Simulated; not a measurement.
# Co2TiEr2, PBE +U: a self-consistent calculation at fixed positions

Program: an electronic-structure code (development build), plane waves with its own PAW datasets. The cell is a known structure type with other elements put in, at an estimated volume. It was generated, and needn't be a real material.

## Input

Lengths are in Å, energies in eV and positions fractional. Keys for the starting density, mixing and convergence are left out.

```yaml
crystal:
  lattice:
    - [-1.98849222, 2.66838903, 4.13832974]
    - [3.97698544, 0.0, 0.0]
    - [1.98849222, 2.66838903, -4.13832974]
  atoms:
    - { symbol: Co, position: [0.7242, 0.5, 0.7242], spin: 3.0 }
    - { symbol: Co, position: [0.2758, 0.5, 0.2758], spin: 3.0 }
    - { symbol: Ti, position: [0.0, 0.0, 0.0], spin: 1.0 }
    - { symbol: Er, position: [0.29613, 0.79613, 0.70387], spin: 3.0 }
    - { symbol: Er, position: [0.70387, 0.20387, 0.29613], spin: 3.0 }
kpoints:
  mp_grid: { grid: [4, 5, 4], shift: [0.0, 0.0, 0.0] }
magnetization:
  spin_polarized: true
scf:
  occupations: { method: fermi_dirac }
hamiltonian:
  pseudopotentials: { kind: paw }
  xc: pbe
  hubbard:
    projectors: all-electron-ortho-atomic
    sites:
      - { species: Co, l: d, u_eff: 2.79 }
      - { species: Er, l: f, u_eff: 3.88 }
      - { species: Ti, l: d, u_eff: 5.41 }
basis:
  ecutwfc: 420
```

## Result

- Free energy: -36917.4092 eV per cell, -7383.4818 eV per atom (its zero depends on the PAW datasets)
- Energy extrapolated to zero smearing: -36917.3417 eV per cell
- Valence electrons: 90
- k-points at the start of the run: 27
- Spin: collinear
- Total spin moment of the cell: about 7.4 μB

Electrons near each atom are the smooth valence density's integral over a sphere (radii in Å: Co 1.39, Ti 1.40, Er 1.40). The spheres may overlap, only waves up to 11 Å⁻¹ are summed, and the values aren't ionic charges. The spin moments are the program's own, from other spheres that don't overlap.

| Atom | Electrons | Spin moment, μB |
|---|---|---|
| Co 1 | 16.93 | -0.66 |
| Co 2 | 16.93 | -0.66 |
| Ti 3 | 11.08 | 1.39 |
| Er 4 | 19.99 | 3.08 |
| Er 5 | 19.99 | 3.08 |

Long-wave Fourier components of the smooth valence density, as its integral over the cell times exp(-iG·r), in electrons:

| h k l | d, Å | Re | Im |
|---|---|---|---|
| 0 0 1 | 4.485 | -5.58 | 0.00 |
| 1 0 0 | 4.485 | -5.58 | 0.00 |
| 1 0 -1 | 4.138 | 9.28 | 0.00 |
| 0 1 0 | 3.585 | -10.2 | 0.00 |
| 1 -1 -1 | 3.585 | -10.2 | 0.00 |
| 0 1 1 | 3.189 | -18.1 | 0.00 |
| 1 -1 0 | 3.189 | -18.1 | 0.00 |
| 1 0 1 | 2.668 | 10.6 | 0.00 |
| 0 1 -1 | 2.526 | 31.1 | 0.00 |
| 1 1 0 | 2.526 | 31.1 | 0.00 |
| 1 -1 -2 | 2.526 | 31.1 | 0.00 |
| 2 -1 -1 | 2.526 | 31.1 | 0.00 |
| 1 0 -2 | 2.451 | 21.4 | 0.00 |
| 2 0 -1 | 2.451 | 21.4 | 0.00 |

This state isn't known to be the ground state. An open f shell has many self-consistent states, and a run often ends in a higher one.
